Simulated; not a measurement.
# Zn17O18, r2SCAN: a self-consistent calculation at fixed positions

Program: an electronic-structure code (development build), plane waves with its own PAW datasets. The cell is a crystal's, with a point defect. It was generated, and needn't be a real material.

## Input

Lengths are in Å, energies in eV and positions fractional. Keys for the starting density, mixing and convergence are left out.

```yaml
crystal:
  lattice:
    - [9.81363091, 0.0, 0.0]
    - [-4.90681546, 8.49885367, 0.0]
    - [0.0, 0.0, 5.28300464]
  atoms:
    - { symbol: Zn, position: [0.111111111, 0.222222222, 0.0] }
    - { symbol: Zn, position: [0.111111111, 0.555555556, 0.0] }
    - { symbol: Zn, position: [0.444444444, 0.888888889, 0.0] }
    - { symbol: Zn, position: [0.444444444, 0.222222222, 0.0] }
    - { symbol: Zn, position: [0.444444444, 0.555555556, 0.0] }
    - { symbol: Zn, position: [0.777777778, 0.888888889, 0.0] }
    - { symbol: Zn, position: [0.777777778, 0.222222222, 0.0] }
    - { symbol: Zn, position: [0.777777778, 0.555555556, 0.0] }
    - { symbol: Zn, position: [0.222222222, 0.777777778, 0.5] }
    - { symbol: Zn, position: [0.222222222, 0.111111111, 0.5] }
    - { symbol: Zn, position: [0.222222222, 0.444444444, 0.5] }
    - { symbol: Zn, position: [0.555555556, 0.777777778, 0.5] }
    - { symbol: Zn, position: [0.555555556, 0.111111111, 0.5] }
    - { symbol: Zn, position: [0.555555556, 0.444444444, 0.5] }
    - { symbol: Zn, position: [0.888888889, 0.777777778, 0.5] }
    - { symbol: Zn, position: [0.888888889, 0.111111111, 0.5] }
    - { symbol: Zn, position: [0.888888889, 0.444444444, 0.5] }
    - { symbol: O, position: [0.111111111, 0.888888889, 0.379], spin: 0.5 }
    - { symbol: O, position: [0.111111111, 0.222222222, 0.379] }
    - { symbol: O, position: [0.111111111, 0.555555556, 0.379] }
    - { symbol: O, position: [0.444444444, 0.888888889, 0.379] }
    - { symbol: O, position: [0.444444444, 0.222222222, 0.379] }
    - { symbol: O, position: [0.444444444, 0.555555556, 0.379] }
    - { symbol: O, position: [0.777777778, 0.888888889, 0.379] }
    - { symbol: O, position: [0.777777778, 0.222222222, 0.379] }
    - { symbol: O, position: [0.777777778, 0.555555556, 0.379] }
    - { symbol: O, position: [0.222222222, 0.777777778, 0.879], spin: 0.5 }
    - { symbol: O, position: [0.222222222, 0.111111111, 0.879], spin: 0.5 }
    - { symbol: O, position: [0.222222222, 0.444444444, 0.879] }
    - { symbol: O, position: [0.555555556, 0.777777778, 0.879] }
    - { symbol: O, position: [0.555555556, 0.111111111, 0.879] }
    - { symbol: O, position: [0.555555556, 0.444444444, 0.879] }
    - { symbol: O, position: [0.888888889, 0.777777778, 0.879], spin: 0.5 }
    - { symbol: O, position: [0.888888889, 0.111111111, 0.879] }
    - { symbol: O, position: [0.888888889, 0.444444444, 0.879] }
kpoints:
  mp_grid: { grid: [2, 2, 4], shift: [0.0, 0.0, 0.0] }
magnetization:
  spin_polarized: true
scf:
  occupations: { method: fermi_dirac, width: 0.0438 }
hamiltonian:
  pseudopotentials: { kind: paw }
  xc: r2scan
basis:
  ecutwfc: 500
```

## Result

- Free energy: -66776.1112 eV per cell, -1907.8889 eV per atom (its zero depends on the PAW datasets)
- Energy extrapolated to zero smearing: -66776.0955 eV per cell
- Valence electrons: 312
- k-points at the start of the run: 6
- Spin: collinear

Electrons near each atom are the smooth valence density's integral over a sphere (radii in Å: Zn 1.40, O 0.95). The spheres may overlap, only waves up to 11 Å⁻¹ are summed, and the values aren't ionic charges. The spin moments are the program's own, from other spheres that don't overlap.

| Atom | Electrons | Spin moment, μB |
|---|---|---|
| Zn 1 | 11.67 | 0.02 |
| Zn 2 | 11.67 | 0.02 |
| Zn 3 | 11.67 | 0.02 |
| Zn 4 | 11.67 | 0.02 |
| Zn 5 | 11.69 | 0.01 |
| Zn 6 | 11.67 | 0.02 |
| Zn 7 | 11.70 | 0.00 |
| Zn 8 | 11.67 | 0.02 |
| Zn 9 | 11.65 | 0.03 |
| Zn 10 | 11.65 | 0.03 |
| Zn 11 | 11.69 | 0.00 |
| Zn 12 | 11.69 | 0.00 |
| Zn 13 | 11.69 | 0.00 |
| Zn 14 | 11.69 | 0.00 |
| Zn 15 | 11.65 | 0.03 |
| Zn 16 | 11.69 | 0.00 |
| Zn 17 | 11.69 | 0.00 |
| O 18 | 5.55 | 0.50 |
| O 19 | 5.73 | 0.01 |
| O 20 | 5.73 | 0.01 |
| O 21 | 5.73 | 0.01 |
| O 22 | 5.73 | 0.01 |
| O 23 | 5.73 | 0.00 |
| O 24 | 5.73 | 0.01 |
| O 25 | 5.73 | 0.01 |
| O 26 | 5.73 | 0.01 |
| O 27 | 5.59 | 0.32 |
| O 28 | 5.59 | 0.32 |
| O 29 | 5.72 | 0.05 |
| O 30 | 5.72 | 0.05 |
| O 31 | 5.73 | 0.01 |
| O 32 | 5.72 | 0.05 |
| O 33 | 5.59 | 0.32 |
| O 34 | 5.73 | 0.01 |
| O 35 | 5.73 | 0.01 |

Long-wave Fourier components of the smooth valence density, as its integral over the cell times exp(-iG·r), in electrons:

| h k l | d, Å | Re | Im |
|---|---|---|---|
| 0 1 0 | 8.499 | -8.59 | -7.22 |
| 1 0 0 | 8.499 | -8.59 | 7.22 |
| 1 -1 0 | 8.499 | -1.96 | 11.0 |
| 0 0 1 | 5.283 | -10.3 | 0.02 |
| 1 1 0 | 4.907 | -10.1 | 0.00 |
| 1 -2 0 | 4.907 | 5.06 | 8.77 |
| 2 -1 0 | 4.907 | 5.06 | 8.77 |
| 0 1 1 | 4.487 | -7.48 | -6.24 |
| 0 1 -1 | 4.487 | -7.45 | -6.32 |
| 1 0 1 | 4.487 | -7.45 | 6.32 |
| 1 0 -1 | 4.487 | -7.48 | 6.24 |
| 1 -1 1 | 4.487 | -1.67 | 9.60 |
| 1 -1 -1 | 4.487 | -1.75 | 9.60 |
| 0 2 0 | 4.249 | -1.66 | -9.59 |

This state isn't known to be the ground state.
